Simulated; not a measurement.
# Co2F6K2, PBE +U: a self-consistent calculation at fixed positions

Program: an electronic-structure code (development build), plane waves with its own PAW datasets. The cell is a known structure type with other elements put in, at an estimated volume. It was generated, and needn't be a real material.

## Input

Lengths are in Å, energies in eV and positions fractional. Keys for the starting density, mixing and convergence are left out.

```yaml
crystal:
  lattice:
    - [4.1819405, 0.0, 0.0]
    - [0.0, 4.1819405, 0.0]
    - [0.0, 0.0, 8.363881]
  symmetry: { detect: false, time_reversal: true }
  atoms:
    - { symbol: Co, position: [0.0, 0.0, 0.0], spin: 3.0 }
    - { symbol: Co, position: [0.0, 0.0, 0.5], spin: -3.0 }
    - { symbol: F, position: [0.5, 0.0, 0.0] }
    - { symbol: F, position: [0.5, 0.0, 0.5] }
    - { symbol: F, position: [0.0, 0.5, 0.0] }
    - { symbol: F, position: [0.0, 0.5, 0.5] }
    - { symbol: F, position: [0.0, 0.0, 0.25] }
    - { symbol: F, position: [0.0, 0.0, 0.75] }
    - { symbol: K, position: [0.5, 0.5, 0.25] }
    - { symbol: K, position: [0.5, 0.5, 0.75] }
kpoints:
  mp_grid: { grid: [4, 4, 2], shift: [0.5, 0.5, 0.0] }
magnetization:
  spin_polarized: true
scf:
  occupations: { method: fermi_dirac }
hamiltonian:
  pseudopotentials: { kind: paw }
  xc: pbe
  hubbard:
    projectors: all-electron-ortho-atomic
    sites: [{ species: Co, l: d, u_eff: 3.08 }]
basis:
  ecutwfc: 420
```

## Result

- Free energy: -18182.4560 eV per cell, -1818.2456 eV per atom (its zero depends on the PAW datasets)
- Energy extrapolated to zero smearing: -18182.4560 eV per cell
- Valence electrons: 94
- k-points at the start of the run: 16
- Spin: collinear
- Total spin moment of the cell: about 0.0 μB

Electrons near each atom are the smooth valence density's integral over a sphere (radii in Å: Co 1.39, F 0.96, K 1.40). The spheres may overlap, only waves up to 11 Å⁻¹ are summed, and the values aren't ionic charges. The spin moments are the program's own, from other spheres that don't overlap.

| Atom | Electrons | Spin moment, μB |
|---|---|---|
| Co 1 | 16.17 | 2.63 |
| Co 2 | 16.17 | -2.63 |
| F 3 | 6.71 | 0.05 |
| F 4 | 6.71 | -0.05 |
| F 5 | 6.71 | 0.05 |
| F 6 | 6.71 | -0.05 |
| F 7 | 6.71 | 0.00 |
| F 8 | 6.71 | 0.00 |
| K 9 | 7.75 | 0.00 |
| K 10 | 7.75 | 0.00 |

Long-wave Fourier components of the smooth valence density, as its integral over the cell times exp(-iG·r), in electrons:

| h k l | d, Å | Re | Im |
|---|---|---|---|
| 0 0 2 | 4.182 | 27.8 | 0.00 |
| 0 1 0 | 4.182 | 27.8 | 0.00 |
| 1 0 0 | 4.182 | 27.8 | 0.00 |
| 0 1 1 | 3.740 | -0.03 | 0.00 |
| 0 1 -1 | 3.740 | 0.03 | 0.00 |
| 0 1 2 | 2.957 | 23.6 | 0.00 |
| 0 1 -2 | 2.957 | 23.6 | 0.00 |
| 1 0 2 | 2.957 | 23.5 | 0.00 |
| 1 0 -2 | 2.957 | 23.7 | 0.00 |
| 1 1 0 | 2.957 | 23.6 | 0.00 |
| 1 -1 0 | 2.957 | 23.6 | 0.00 |
| 1 1 1 | 2.788 | 0.04 | 0.00 |
| 1 1 -1 | 2.788 | 0.05 | 0.00 |
| 1 -1 1 | 2.788 | -0.04 | 0.00 |

This state isn't known to be the ground state.
